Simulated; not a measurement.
# S2AgY, r2SCAN: a self-consistent calculation at fixed positions

Program: an electronic-structure code (development build), plane waves with its own PAW datasets. The cell is a known structure type with other elements put in, then strained and with its atoms displaced. It was generated, and needn't be a real material.

## Input

Lengths are in Å, energies in eV and positions fractional. Keys for the starting density, mixing and convergence are left out.

```yaml
crystal:
  lattice:
    - [1.971372, 3.461252, 0.034341]
    - [-1.990862, 3.472505, 0.044396]
    - [-0.016423, 0.074253, 6.475378]
  atoms:
    - { symbol: S, position: [0.326302, 0.313942, 0.772606] }
    - { symbol: S, position: [0.704699, 0.658227, 0.25524] }
    - { symbol: Ag, position: [0.333552, 0.367545, 0.406857] }
    - { symbol: "Y", position: [0.967258, 0.068848, 0.985395] }
kpoints:
  mp_grid: { grid: [5, 5, 3], shift: [0.0, 0.0, 0.0] }
magnetization:
  spin_polarized: false
scf:
  occupations: { method: fermi_dirac, width: 0.0452 }
  lower_state_search: "off"
hamiltonian:
  pseudopotentials: { kind: paw }
  xc: r2scan
basis:
  ecutwfc: 500
```

## Result

- Free energy: -13281.0531 eV per cell, -3320.2633 eV per atom (its zero depends on the PAW datasets)
- Energy extrapolated to zero smearing: -13281.0531 eV per cell
- Valence electrons: 42
- k-points at the start of the run: 38
- Spin: not polarised

Electrons near each atom are the smooth valence density's integral over a sphere (radii in Å: S 1.32, Ag 1.40, Y 1.40). The spheres may overlap, only waves up to 11 Å⁻¹ are summed, and the values aren't ionic charges.

| Atom | Electrons |
|---|---|
| S 1 | 5.55 |
| S 2 | 5.52 |
| Ag 3 | 18.21 |
| Y 4 | 8.86 |

Long-wave Fourier components of the smooth valence density, as its integral over the cell times exp(-iG·r), in electrons:

| h k l | d, Å | Re | Im |
|---|---|---|---|
| 0 0 1 | 6.474 | -4.89 | -8.69 |
| 1 1 0 | 3.466 | -2.65 | 11.9 |
| 0 1 0 | 3.448 | -6.95 | -13.0 |
| 1 0 0 | 3.432 | -3.49 | -10.5 |
| 0 0 2 | 3.237 | 4.87 | 14.4 |
| 1 1 1 | 3.085 | 10.8 | -8.39 |
| 0 1 1 | 3.063 | 11.7 | 10.9 |
| 1 0 1 | 3.041 | 9.14 | 13.4 |
| 1 1 -1 | 3.027 | 5.35 | -13.5 |
| 0 1 -1 | 3.024 | 12.0 | -0.47 |
| 1 0 -1 | 3.023 | 11.5 | 6.33 |
| 1 1 2 | 2.393 | -4.85 | 0.46 |
| 0 1 2 | 2.379 | 10.0 | -10.4 |
| 1 0 2 | 2.363 | 11.4 | -7.15 |

This state isn't known to be the ground state.
